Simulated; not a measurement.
# O2Bi2F2Sr2, r2SCAN: a self-consistent calculation at fixed positions

Program: an electronic-structure code (development build), plane waves with its own PAW datasets. The cell is a known structure type with other elements put in, at an estimated volume. It was generated, and needn't be a real material.

## Input

Lengths are in Å, energies in eV and positions fractional. Keys for the starting density, mixing and convergence are left out.

```yaml
crystal:
  lattice:
    - [2.718406, 2.718406, 0.0]
    - [2.718406, -2.718406, 0.0]
    - [0.0, 0.0, -13.784755]
  atoms:
    - { symbol: O, position: [0.25, 0.25, 0.0] }
    - { symbol: O, position: [0.75, 0.75, 0.0] }
    - { symbol: Bi, position: [0.25, 0.75, 0.9051] }
    - { symbol: Bi, position: [0.75, 0.25, 0.0949] }
    - { symbol: F, position: [0.25, 0.25, 0.5] }
    - { symbol: F, position: [0.75, 0.75, 0.5] }
    - { symbol: Sr, position: [0.25, 0.75, 0.5994] }
    - { symbol: Sr, position: [0.75, 0.25, 0.4006] }
kpoints:
  mp_grid: { grid: [5, 5, 2], shift: [0.5, 0.5, 0.5] }
magnetization:
  spin_polarized: false
scf:
  occupations: { method: fermi_dirac, width: 0.1339 }
  lower_state_search: "off"
hamiltonian:
  pseudopotentials: { kind: paw }
  xc: r2scan
basis:
  ecutwfc: 500
```

## Result

- Free energy: -34692.0318 eV per cell, -4336.5040 eV per atom (its zero depends on the PAW datasets)
- Energy extrapolated to zero smearing: -34691.9775 eV per cell
- Valence electrons: 76
- k-points at the start of the run: 6
- Spin: not polarised

Electrons near each atom are the smooth valence density's integral over a sphere (radii in Å: O 0.95, Bi 1.40, F 0.96, Sr 1.40). The spheres may overlap, only waves up to 11 Å⁻¹ are summed, and the values aren't ionic charges.

| Atom | Electrons |
|---|---|
| O 1 | 5.66 |
| O 2 | 5.66 |
| Bi 3 | 12.64 |
| Bi 4 | 12.64 |
| F 5 | 6.80 |
| F 6 | 6.80 |
| Sr 7 | 8.09 |
| Sr 8 | 8.09 |

Long-wave Fourier components of the smooth valence density, as its integral over the cell times exp(-iG·r), in electrons:

| h k l | d, Å | Re | Im |
|---|---|---|---|
| 0 0 1 | 13.785 | 6.53 | 0.00 |
| 0 0 2 | 6.892 | 39.3 | 0.00 |
| 0 0 3 | 4.595 | -2.91 | 0.00 |
| 0 1 1 | 3.703 | -17.1 | 0.00 |
| 0 1 -1 | 3.703 | 17.1 | 0.00 |
| 1 0 1 | 3.703 | 17.1 | 0.00 |
| 1 0 -1 | 3.703 | -17.1 | 0.00 |
| 0 0 4 | 3.446 | 0.07 | 0.00 |
| 0 1 2 | 3.357 | -6.37 | 0.00 |
| 0 1 -2 | 3.357 | 6.37 | 0.00 |
| 1 0 2 | 3.357 | 6.37 | 0.00 |
| 1 0 -2 | 3.357 | -6.37 | 0.00 |
| 0 1 3 | 2.949 | -23.9 | 0.00 |
| 0 1 -3 | 2.949 | 23.9 | 0.00 |

This state isn't known to be the ground state.
